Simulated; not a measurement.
# Co4Ta2, a composed functional: a self-consistent calculation at fixed positions

Program: an electronic-structure code (development build), plane waves with its own PAW datasets. The cell is strained, with displaced atoms. It was generated, and needn't be a real material.

## Input

Lengths are in Å, energies in eV and positions fractional. Keys for the starting density, mixing and convergence are left out.

```yaml
crystal:
  lattice:
    - [0.031805, 3.294339, 3.422465]
    - [3.41125, 0.041878, 3.412392]
    - [3.369342, 3.242358, 0.083786]
  atoms:
    - { symbol: Co, position: [0.622146, 0.622939, 0.665176] }
    - { symbol: Co, position: [0.0624, 0.654171, 0.679819] }
    - { symbol: Co, position: [0.618775, 0.569751, 0.133087] }
    - { symbol: Co, position: [0.57648, 0.118011, 0.690706] }
    - { symbol: Ta, position: [0.966842, 0.052548, 0.013833] }
    - { symbol: Ta, position: [0.220056, 0.246869, 0.237311] }
kpoints:
  mp_grid: { grid: [3, 3, 3], shift: [0, 0, 0] }
magnetization:
  spin_polarized: false
scf:
  occupations: { method: fermi_dirac }
hamiltonian:
  pseudopotentials: { kind: paw }
  xc:
    exchange: pbe
    correlation: pbe
    exx: { coeff: 0.456, omega: 0.233 }
basis:
  ecutwfc: 420
```

## Result

The hybrid ran on the mesh above. Its free energy and density were then corrected to a 5×5×5 mesh, by adding the change that a PBE run showed between the two meshes.

- Free energy: -40351.3441 eV per cell, -6725.2240 eV per atom (its zero depends on the PAW datasets)
- Valence electrons: 94
- k-points at the start of the run: 14
- Spin: not polarised

Electrons near each atom are the smooth valence density's integral over a sphere (radii in Å: Co 1.39, Ta 1.40). The spheres may overlap, only waves up to 11 Å⁻¹ are summed, and the values aren't ionic charges.

| Atom | Electrons |
|---|---|
| Co 1 | 17.62 |
| Co 2 | 17.61 |
| Co 3 | 17.81 |
| Co 4 | 17.49 |
| Ta 5 | 11.37 |
| Ta 6 | 11.30 |

Long-wave Fourier components of the smooth valence density, as its integral over the cell times exp(-iG·r), in electrons:

| h k l | d, Å | Re | Im |
|---|---|---|---|
| 1 1 1 | 3.906 | -10.3 | -16.9 |
| 1 0 0 | 3.859 | -10.2 | 14.1 |
| 0 1 0 | 3.840 | -12.4 | 6.83 |
| 0 0 1 | 3.778 | 0.07 | 18.5 |
| 1 1 0 | 3.374 | -1.81 | -2.57 |
| 0 1 1 | 3.374 | -9.63 | -3.11 |
| 1 0 1 | 3.246 | -4.78 | -0.64 |
| 1 2 1 | 2.412 | 5.63 | 5.08 |
| 2 1 1 | 2.373 | 8.16 | 8.18 |
| 1 0 -1 | 2.360 | 8.70 | 3.62 |
| 1 -1 0 | 2.343 | 9.93 | -8.96 |
| 1 1 2 | 2.335 | 7.59 | -7.78 |
| 0 1 -1 | 2.307 | 10.1 | -5.72 |
| 2 2 1 | 2.055 | 16.8 | -22.9 |

This state isn't known to be the ground state.
